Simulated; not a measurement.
# HgS4Cu, PBE: a self-consistent calculation at fixed positions

Program: an electronic-structure code (development build), plane waves with its own PAW datasets. The cell is a known structure type with other elements put in, then strained and with its atoms displaced. It was generated, and needn't be a real material.

## Input

Lengths are in Å, energies in eV and positions fractional. Keys for the starting density, mixing and convergence are left out.

```yaml
crystal:
  lattice:
    - [0.023998, 0.054737, 4.170944]
    - [5.403472, -5.369489, 2.044724]
    - [5.443968, 5.433984, -1.981098]
  atoms:
    - { symbol: Hg, position: [0.99857, 0.002409, 0.001759] }
    - { symbol: S, position: [0.426912, 0.017912, 0.285305] }
    - { symbol: S, position: [0.554143, 0.291768, 0.981822] }
    - { symbol: S, position: [0.147778, 0.982787, 0.716548] }
    - { symbol: S, position: [0.864966, 0.7149, 0.01279] }
    - { symbol: Cu, position: [0.753239, 0.501513, 0.504482] }
kpoints:
  mp_grid: { grid: [5, 3, 3], shift: [0.0, 0.0, 0.0] }
magnetization:
  spin_polarized: false
scf:
  occupations: { method: fermi_dirac }
  lower_state_search: "off"
hamiltonian:
  pseudopotentials: { kind: paw }
  xc: pbe
basis:
  ecutwfc: 420
```

## Result

- Free energy: -24036.6587 eV per cell, -4006.1098 eV per atom (its zero depends on the PAW datasets)
- Energy extrapolated to zero smearing: -24036.4197 eV per cell
- Valence electrons: 63
- k-points at the start of the run: 23
- Spin: not polarised

Electrons near each atom are the smooth valence density's integral over a sphere (radii in Å: Hg 1.40, S 1.32, Cu 1.40). The spheres may overlap, only waves up to 11 Å⁻¹ are summed, and the values aren't ionic charges.

| Atom | Electrons |
|---|---|
| Hg 1 | 18.59 |
| S 2 | 4.88 |
| S 3 | 4.87 |
| S 4 | 4.90 |
| S 5 | 4.89 |
| Cu 6 | 17.72 |

Long-wave Fourier components of the smooth valence density, as its integral over the cell times exp(-iG·r), in electrons:

| h k l | d, Å | Re | Im |
|---|---|---|---|
| 0 0 1 | 7.718 | 8.72 | 0.50 |
| 0 1 0 | 7.628 | 8.40 | -0.08 |
| 0 1 -1 | 5.427 | 29.9 | 0.36 |
| 0 1 1 | 5.423 | 29.7 | -1.06 |
| 1 0 0 | 3.927 | 13.1 | 15.5 |
| 1 1 0 | 3.907 | 12.3 | -15.2 |
| 1 0 -1 | 3.877 | 12.8 | -15.5 |
| 0 0 2 | 3.859 | 30.9 | -0.91 |
| 1 1 -1 | 3.858 | 12.7 | 15.3 |
| 0 2 0 | 3.814 | 30.9 | -0.51 |
| 0 1 -2 | 3.444 | -10.1 | -0.55 |
| 0 1 2 | 3.442 | -7.20 | 0.57 |
| 0 2 -1 | 3.420 | -6.76 | -0.09 |
| 0 2 1 | 3.418 | -9.90 | 0.33 |

This state isn't known to be the ground state.
